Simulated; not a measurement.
# Lu2Zn2, PBE: a self-consistent calculation at fixed positions

Program: an electronic-structure code (development build), plane waves with its own PAW datasets. The cell is strained, with displaced atoms. It was generated, and needn't be a real material.

## Input

Lengths are in Å, energies in eV and positions fractional. Keys for the starting density, mixing and convergence are left out.

```yaml
crystal:
  lattice:
    - [3.492512, 0.001107, -3.48902]
    - [-0.001019, 3.481221, -0.002126]
    - [3.485769, -0.003145, 3.482277]
  atoms:
    - { symbol: Lu, position: [0.005317, 0.048922, 0.995428] }
    - { symbol: Lu, position: [0.505923, 0.996636, 0.494573] }
    - { symbol: Zn, position: [0.968589, 0.548031, 0.501947] }
    - { symbol: Zn, position: [0.52792, 0.52554, 0.970172] }
kpoints:
  mp_grid: { grid: [4, 5, 4], shift: [0.0, 0.0, 0.5] }
magnetization:
  spin_polarized: false
scf:
  occupations: { method: fermi_dirac }
  lower_state_search: "off"
hamiltonian:
  pseudopotentials: { kind: paw }
  xc: pbe
basis:
  ecutwfc: 420
```

## Result

- Free energy: -36104.1752 eV per cell, -9026.0438 eV per atom (its zero depends on the PAW datasets)
- Energy extrapolated to zero smearing: -36104.1209 eV per cell
- Valence electrons: 74
- k-points at the start of the run: 40
- Spin: not polarised

Electrons near each atom are the smooth valence density's integral over a sphere (radii in Å: Lu 1.40, Zn 1.40). The spheres may overlap, only waves up to 11 Å⁻¹ are summed, and the values aren't ionic charges.

| Atom | Electrons |
|---|---|
| Lu 1 | 22.83 |
| Lu 2 | 22.85 |
| Zn 3 | 11.33 |
| Zn 4 | 11.32 |

Long-wave Fourier components of the smooth valence density, as its integral over the cell times exp(-iG·r), in electrons:

| h k l | d, Å | Re | Im |
|---|---|---|---|
| 1 0 0 | 4.937 | -0.04 | 3.94 |
| 0 0 1 | 4.927 | -0.18 | 1.96 |
| 1 0 1 | 3.489 | 19.0 | -1.96 |
| 1 0 -1 | 3.486 | 19.6 | -1.13 |
| 0 1 0 | 3.481 | 18.5 | -1.03 |
| 1 1 0 | 2.846 | -1.36 | -7.09 |
| 0 1 -1 | 2.845 | -0.78 | -4.82 |
| 1 -1 0 | 2.844 | 0.41 | 1.43 |
| 0 1 1 | 2.841 | -1.01 | -8.22 |
| 2 0 0 | 2.468 | 43.9 | -1.82 |
| 1 -1 1 | 2.465 | 43.3 | 8.88 |
| 1 1 -1 | 2.465 | 42.9 | -10.6 |
| 1 1 1 | 2.464 | 44.1 | -6.30 |
| 0 0 2 | 2.464 | 44.3 | 4.43 |

This state isn't known to be the ground state.
